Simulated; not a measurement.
# Co4Sb4S4, a composed functional: a self-consistent calculation at fixed positions

Program: an electronic-structure code (development build), plane waves with its own PAW datasets. The cell is a known structure type with other elements put in, then strained and with its atoms displaced. It was generated, and needn't be a real material.

## Input

Lengths are in Å, energies in eV and positions fractional. Keys for the starting density, mixing and convergence are left out.

```yaml
crystal:
  lattice:
    - [5.823746, -0.043882, 0.157838]
    - [-0.043882, 5.768563, -0.325633]
    - [0.157838, -0.325633, 5.884667]
  atoms:
    - { symbol: Co, position: [0.996474, 0.006467, 0.014575] }
    - { symbol: Co, position: [0.018602, 0.983381, 0.512257] }
    - { symbol: Co, position: [0.513556, 0.01092, 0.505886] }
    - { symbol: Co, position: [0.484829, 0.99671, 0.013693] }
    - { symbol: Sb, position: [0.375872, 0.383258, 0.390408] }
    - { symbol: Sb, position: [0.621061, 0.621797, 0.875176] }
    - { symbol: Sb, position: [0.118687, 0.373807, 0.882364] }
    - { symbol: Sb, position: [0.877288, 0.625838, 0.381377] }
    - { symbol: S, position: [0.62258, 0.373958, 0.615594] }
    - { symbol: S, position: [0.376799, 0.618293, 0.11905] }
    - { symbol: S, position: [0.880361, 0.368485, 0.116076] }
    - { symbol: S, position: [0.121374, 0.619731, 0.624034] }
kpoints:
  mp_grid: { grid: [3, 3, 3], shift: [0.0, 0.5, 0.0] }
magnetization:
  spin_polarized: false
scf:
  occupations: { method: fermi_dirac }
  lower_state_search: "off"
hamiltonian:
  pseudopotentials: { kind: paw }
  xc: { exchange: r2scan, correlation: pbe }
basis:
  ecutwfc: 500
```

## Result

- Free energy: -50111.5894 eV per cell, -4175.9658 eV per atom (its zero depends on the PAW datasets)
- Energy extrapolated to zero smearing: -50111.4238 eV per cell
- Valence electrons: 152
- k-points at the start of the run: 14
- Spin: not polarised

Electrons near each atom are the smooth valence density's integral over a sphere (radii in Å: Co 1.39, Sb 1.40, S 1.32). The spheres may overlap, only waves up to 11 Å⁻¹ are summed, and the values aren't ionic charges.

| Atom | Electrons |
|---|---|
| Co 1 | 16.51 |
| Co 2 | 16.54 |
| Co 3 | 16.46 |
| Co 4 | 16.43 |
| Sb 5 | 14.00 |
| Sb 6 | 14.32 |
| Sb 7 | 14.18 |
| Sb 8 | 14.11 |
| S 9 | 6.56 |
| S 10 | 6.30 |
| S 11 | 6.64 |
| S 12 | 6.21 |

Long-wave Fourier components of the smooth valence density, as its integral over the cell times exp(-iG·r), in electrons:

| h k l | d, Å | Re | Im |
|---|---|---|---|
| 0 0 1 | 5.851 | -0.71 | -0.05 |
| 1 0 0 | 5.817 | 0.33 | -1.62 |
| 0 1 0 | 5.742 | 12.6 | 0.12 |
| 0 1 -1 | 4.346 | 0.43 | 0.12 |
| 1 0 1 | 4.238 | 0.80 | -0.54 |
| 1 -1 0 | 4.108 | 13.8 | -2.23 |
| 1 1 0 | 4.065 | -13.1 | -0.08 |
| 1 0 -1 | 4.021 | 0.88 | -0.54 |
| 0 1 1 | 3.888 | 0.92 | -2.62 |
| 1 -1 1 | 3.563 | -9.00 | 23.1 |
| 1 1 -1 | 3.405 | -9.18 | -23.6 |
| 1 1 1 | 3.275 | 8.76 | -22.4 |
| 1 -1 -1 | 3.192 | 7.77 | 19.8 |
| 0 0 2 | 2.925 | 53.2 | 17.2 |

This state isn't known to be the ground state.
